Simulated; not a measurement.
# Si2Pt2La, PBE: a self-consistent calculation at fixed positions

Program: an electronic-structure code (development build), plane waves with its own PAW datasets. The cell is strained, with displaced atoms. It was generated, and needn't be a real material.

## Input

Lengths are in Å, energies in eV and positions fractional. Keys for the starting density, mixing and convergence are left out.

```yaml
crystal:
  lattice:
    - [0.010053, 4.277869, 0.001614]
    - [4.246207, 0.010053, -0.006686]
    - [2.135794, 2.14211, -4.910572]
  atoms:
    - { symbol: Si, position: [0.359385, 0.334127, 0.296607] }
    - { symbol: Si, position: [0.613924, 0.569345, 0.756115] }
    - { symbol: Pt, position: [0.726, 0.250996, 0.468969] }
    - { symbol: Pt, position: [0.280219, 0.744123, 0.5024] }
    - { symbol: La, position: [0.034118, 0.979608, 0.991443] }
kpoints:
  mp_grid: { grid: [5, 5, 4], shift: [0.5, 0.0, 0.5] }
magnetization:
  spin_polarized: false
scf:
  occupations: { method: fermi_dirac }
  lower_state_search: "off"
hamiltonian:
  pseudopotentials: { kind: paw }
  xc: pbe
basis:
  ecutwfc: 420
```

## Result

- Free energy: -32571.6931 eV per cell, -6514.3386 eV per atom (its zero depends on the PAW datasets)
- Energy extrapolated to zero smearing: -32571.6510 eV per cell
- Valence electrons: 55
- k-points at the start of the run: 50
- Spin: not polarised

Electrons near each atom are the smooth valence density's integral over a sphere (radii in Å: Si 1.40, Pt 1.40, La 1.40). The spheres may overlap, only waves up to 11 Å⁻¹ are summed, and the values aren't ionic charges.

| Atom | Electrons |
|---|---|
| Si 1 | 4.34 |
| Si 2 | 3.67 |
| Pt 3 | 17.42 |
| Pt 4 | 17.37 |
| La 5 | 8.27 |

Long-wave Fourier components of the smooth valence density, as its integral over the cell times exp(-iG·r), in electrons:

| h k l | d, Å | Re | Im |
|---|---|---|---|
| 0 0 1 | 4.908 | -22.6 | -2.16 |
| 1 0 0 | 3.923 | -1.45 | -1.40 |
| 1 0 1 | 3.921 | 10.7 | -0.24 |
| 0 1 1 | 3.902 | 1.36 | 0.52 |
| 0 1 0 | 3.893 | 2.51 | -0.11 |
| 1 1 1 | 3.021 | -15.0 | -1.46 |
| 1 -1 0 | 3.006 | -15.6 | -1.12 |
| 1 0 -1 | 2.600 | 5.08 | -0.68 |
| 1 0 2 | 2.598 | -2.83 | -1.73 |
| 0 1 2 | 2.596 | 7.49 | 1.34 |
| 0 1 -1 | 2.588 | 6.17 | 0.48 |
| 1 1 2 | 2.575 | 19.6 | 3.06 |
| 1 1 0 | 2.571 | 21.1 | -0.29 |
| 1 -1 -1 | 2.567 | 20.6 | -3.32 |

This state isn't known to be the ground state.
